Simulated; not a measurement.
# Ge, PBEsol: a self-consistent calculation at fixed positions

Program: an electronic-structure code (development build), plane waves with its own PAW datasets. The cell is a known structure type with other elements put in, then strained and with its atoms displaced. It was generated, and needn't be a real material.

## Input

Lengths are in Å, energies in eV and positions fractional. Keys for the starting density, mixing and convergence are left out.

```yaml
crystal:
  lattice:
    - [-0.014145, 2.109198, 2.052269]
    - [2.070096, -0.02428, 2.062404]
    - [2.075351, 2.124589, -0.029536]
  atoms:
    - { symbol: Ge, position: [0.075107, 0.113636, 0.804474] }
kpoints:
  mp_grid: { grid: [7, 7, 7], shift: [0.5, 0.5, 0.0] }
magnetization:
  spin_polarized: false
scf:
  occupations: { method: fermi_dirac }
  lower_state_search: "off"
hamiltonian:
  pseudopotentials: { kind: paw }
  xc: pbesol
basis:
  ecutwfc: 420
```

## Result

- Free energy: -4253.2138 eV per cell, -4253.2138 eV per atom (its zero depends on the PAW datasets)
- Energy extrapolated to zero smearing: -4253.2055 eV per cell
- Valence electrons: 14
- k-points at the start of the run: 172
- Spin: not polarised

Electrons near each atom are the smooth valence density's integral over a sphere (radii in Å: Ge 1.40). The spheres may overlap, only waves up to 11 Å⁻¹ are summed, and the values aren't ionic charges.

| Atom | Electrons |
|---|---|
| Ge 1 | 12.73 |

Long-wave Fourier components of the smooth valence density, as its integral over the cell times exp(-iG·r), in electrons:

| h k l | d, Å | Re | Im |
|---|---|---|---|
| 0 0 1 | 2.436 | 2.83 | 7.94 |
| 0 1 0 | 2.428 | 6.35 | -5.50 |
| 1 0 0 | 2.413 | 7.45 | -3.80 |
| 1 1 1 | 2.391 | 8.31 | 0.35 |
| 1 0 1 | 2.129 | 5.55 | 5.24 |
| 0 1 1 | 2.080 | 6.53 | 3.69 |
| 1 1 0 | 2.072 | 2.80 | -6.91 |
| 0 1 -1 | 1.499 | -2.05 | -5.25 |
| 1 -1 0 | 1.491 | 5.44 | 1.34 |
| 1 1 2 | 1.484 | 1.65 | 5.34 |
| 1 0 -1 | 1.475 | -0.72 | -5.50 |
| 2 1 1 | 1.471 | 5.02 | -2.30 |
| 1 2 1 | 1.461 | 4.30 | -3.41 |
| 1 -1 1 | 1.285 | 0.47 | 4.70 |

This state isn't known to be the ground state.
